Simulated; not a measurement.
# TiNa3F6, r2SCAN +U: a self-consistent calculation at fixed positions

Program: an electronic-structure code (development build), plane waves with its own PAW datasets. The cell is a known structure type with other elements put in, at an estimated volume. It was generated, and needn't be a real material.

## Input

Lengths are in Å, energies in eV and positions fractional. Keys for the starting density, mixing and convergence are left out.

```yaml
crystal:
  lattice:
    - [0.0, 5.56105759, 0.0]
    - [2.78349316, -2.78052879, 3.93408745]
    - [2.78349316, 2.78052879, -3.93408745]
  atoms:
    - { symbol: Ti, position: [0.0, 0.0, 0.0], spin: 1.0 }
    - { symbol: Na, position: [0.5, 0.5, 0.5], spin: 0.0 }
    - { symbol: Na, position: [0.7501, 0.2501, 0.7499], spin: 0.0 }
    - { symbol: Na, position: [0.2499, 0.7499, 0.2501], spin: 0.0 }
    - { symbol: F, position: [0.2186, 0.2186, 0.7814], spin: 0.0 }
    - { symbol: F, position: [0.7814, 0.7814, 0.2186], spin: 0.0 }
    - { symbol: F, position: [0.216, 0.2335, 0.2335], spin: 0.0 }
    - { symbol: F, position: [0.784, 0.7665, 0.7665], spin: 0.0 }
    - { symbol: F, position: [0.784, 0.2335, 0.2335], spin: 0.0 }
    - { symbol: F, position: [0.216, 0.7665, 0.7665], spin: 0.0 }
kpoints:
  mp_grid: { grid: [4, 4, 4], shift: [0.0, 0.0, 0.0] }
magnetization:
  spin_polarized: true
scf:
  occupations: { method: gaussian, width: 0.0136 }
  lower_state_search: "off"
hamiltonian:
  pseudopotentials: { kind: paw }
  xc: r2scan
  hubbard:
    projectors: all-electron-ortho-atomic
    sites: [{ species: Ti, l: d, u_eff: 5.07 }]
basis:
  ecutwfc: 500
```

## Result

- Free energy: -11836.9000 eV per cell, -1183.6900 eV per atom (its zero depends on the PAW datasets)
- Energy extrapolated to zero smearing: -11836.9000 eV per cell
- Valence electrons: 81
- k-points at the start of the run: 18
- Spin: collinear
- Total spin moment of the cell: about 1.0 μB

Electrons near each atom are the smooth valence density's integral over a sphere (radii in Å: Ti 1.40, Na 1.40, F 0.96). The spheres may overlap, only waves up to 11 Å⁻¹ are summed, and the values aren't ionic charges. The spin moments are the program's own, from other spheres that don't overlap.

| Atom | Electrons | Spin moment, μB |
|---|---|---|
| Ti 1 | 14.63 | 0.62 |
| Na 2 | 8.69 | 0.00 |
| Na 3 | 8.11 | 0.00 |
| Na 4 | 8.11 | 0.00 |
| F 5 | 6.88 | -0.01 |
| F 6 | 6.88 | -0.01 |
| F 7 | 6.86 | 0.01 |
| F 8 | 6.86 | 0.01 |
| F 9 | 6.86 | 0.01 |
| F 10 | 6.86 | 0.01 |

Eigenvalues of the Hubbard occupation matrices (spin up; spin down):

- Ti 1 3d: 0.11 0.12 0.20 0.22 0.98; 0.09 0.10 0.11 0.20 0.21

Long-wave Fourier components of the smooth valence density, as its integral over the cell times exp(-iG·r), in electrons:

| h k l | d, Å | Re | Im |
|---|---|---|---|
| 0 0 1 | 4.545 | 6.66 | 0.00 |
| 0 1 0 | 4.545 | 6.66 | 0.00 |
| 1 0 0 | 4.541 | 9.51 | 0.00 |
| 1 -1 1 | 4.541 | 9.51 | 0.00 |
| 1 0 1 | 3.934 | 14.3 | 0.00 |
| 1 -1 0 | 3.934 | 14.3 | 0.00 |
| 0 1 -1 | 3.934 | 14.9 | 0.00 |
| 0 1 1 | 2.784 | 16.0 | 0.00 |
| 1 0 -1 | 2.782 | 16.8 | 0.00 |
| 1 1 0 | 2.782 | 16.8 | 0.00 |
| 1 -2 1 | 2.782 | 16.8 | 0.00 |
| 1 -1 2 | 2.782 | 16.8 | 0.00 |
| 2 -1 1 | 2.780 | 17.4 | 0.00 |
| 1 0 2 | 2.373 | -2.12 | 0.00 |

This state isn't known to be the ground state.
